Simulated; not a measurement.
# CoBa7O8, PBE +U: a self-consistent calculation at fixed positions

Program: an electronic-structure code (development build), plane waves with its own PAW datasets. The cell is a crystal's, with a point defect. It was generated, and needn't be a real material.

## Input

Lengths are in Å, energies in eV and positions fractional. Keys for the starting density, mixing and convergence are left out.

```yaml
crystal:
  lattice:
    - [0.0, 5.56602537, 5.56602537]
    - [5.56602537, 0.0, 5.56602537]
    - [5.56602537, 5.56602537, 0.0]
  atoms:
    - { symbol: Co, position: [0.0, 0.0, 0.0], spin: 3.0 }
    - { symbol: Ba, position: [0.0, 0.0, 0.5] }
    - { symbol: Ba, position: [0.0, 0.5, 0.0] }
    - { symbol: Ba, position: [0.0, 0.5, 0.5] }
    - { symbol: Ba, position: [0.5, 0.0, 0.0] }
    - { symbol: Ba, position: [0.5, 0.0, 0.5] }
    - { symbol: Ba, position: [0.5, 0.5, 0.0] }
    - { symbol: Ba, position: [0.5, 0.5, 0.5] }
    - { symbol: O, position: [0.25, 0.25, 0.25] }
    - { symbol: O, position: [0.256327373, 0.256327373, 0.743672627] }
    - { symbol: O, position: [0.256327373, 0.743672627, 0.256327373] }
    - { symbol: O, position: [0.256327373, 0.743672627, 0.743672627] }
    - { symbol: O, position: [0.743672627, 0.256327373, 0.256327373] }
    - { symbol: O, position: [0.743672627, 0.256327373, 0.743672627] }
    - { symbol: O, position: [0.743672627, 0.743672627, 0.256327373] }
    - { symbol: O, position: [0.75, 0.75, 0.75] }
kpoints:
  mp_grid: { grid: [3, 3, 3], shift: [0.0, 0.0, 0.0] }
magnetization:
  spin_polarized: true
scf:
  occupations: { method: fermi_dirac }
hamiltonian:
  pseudopotentials: { kind: paw }
  xc: pbe
  hubbard:
    projectors: all-electron-ortho-atomic
    sites: [{ species: Co, l: d, u_eff: 3.89 }]
basis:
  ecutwfc: 420
```

## Result

- Free energy: -51325.4182 eV per cell, -3207.8386 eV per atom (its zero depends on the PAW datasets)
- Energy extrapolated to zero smearing: -51325.4128 eV per cell
- Valence electrons: 135
- k-points at the start of the run: 14 (the crystal's symmetry wasn't imposed)
- Spin: collinear
- Total spin moment of the cell: about 3.0 μB

Electrons near each atom are the smooth valence density's integral over a sphere (radii in Å: Co 1.39, Ba 1.40, O 0.95). The spheres may overlap, only waves up to 11 Å⁻¹ are summed, and the values aren't ionic charges. The spin moments are the program's own, from other spheres that don't overlap.

| Atom | Electrons | Spin moment, μB |
|---|---|---|
| Co 1 | 15.42 | 2.75 |
| Ba 2 | 7.40 | 0.00 |
| Ba 3 | 7.40 | 0.00 |
| Ba 4 | 7.40 | 0.00 |
| Ba 5 | 7.40 | 0.00 |
| Ba 6 | 7.40 | 0.00 |
| Ba 7 | 7.40 | 0.00 |
| Ba 8 | 7.43 | 0.01 |
| O 9 | 5.58 | 0.00 |
| O 10 | 5.53 | 0.03 |
| O 11 | 5.53 | 0.03 |
| O 12 | 5.53 | 0.03 |
| O 13 | 5.53 | 0.03 |
| O 14 | 5.53 | 0.03 |
| O 15 | 5.53 | 0.03 |
| O 16 | 5.58 | 0.00 |

Eigenvalues of the Hubbard occupation matrices (spin up; spin down):

- Co 1 3d: 1.00 1.00 1.00 1.00 1.00; 0.03 0.12 0.12 1.00 1.00

Long-wave Fourier components of the smooth valence density, as its integral over the cell times exp(-iG·r), in electrons:

| h k l | d, Å | Re | Im |
|---|---|---|---|
| 0 0 1 | 6.427 | 6.55 | 0.00 |
| 0 1 0 | 6.427 | 6.56 | 0.00 |
| 1 0 0 | 6.427 | 6.55 | 0.00 |
| 1 1 1 | 6.427 | 6.55 | 0.00 |
| 0 1 1 | 5.566 | 8.09 | 0.00 |
| 1 0 1 | 5.566 | 8.09 | 0.00 |
| 1 1 0 | 5.566 | 8.09 | 0.00 |
| 0 1 -1 | 3.936 | 8.74 | 0.00 |
| 1 0 -1 | 3.936 | 8.72 | 0.00 |
| 1 1 2 | 3.936 | 8.72 | 0.00 |
| 1 2 1 | 3.936 | 8.75 | 0.00 |
| 1 -1 0 | 3.936 | 8.74 | 0.00 |
| 2 1 1 | 3.936 | 8.72 | 0.00 |
| 1 1 -1 | 3.356 | 9.18 | 0.00 |

This state isn't known to be the ground state.
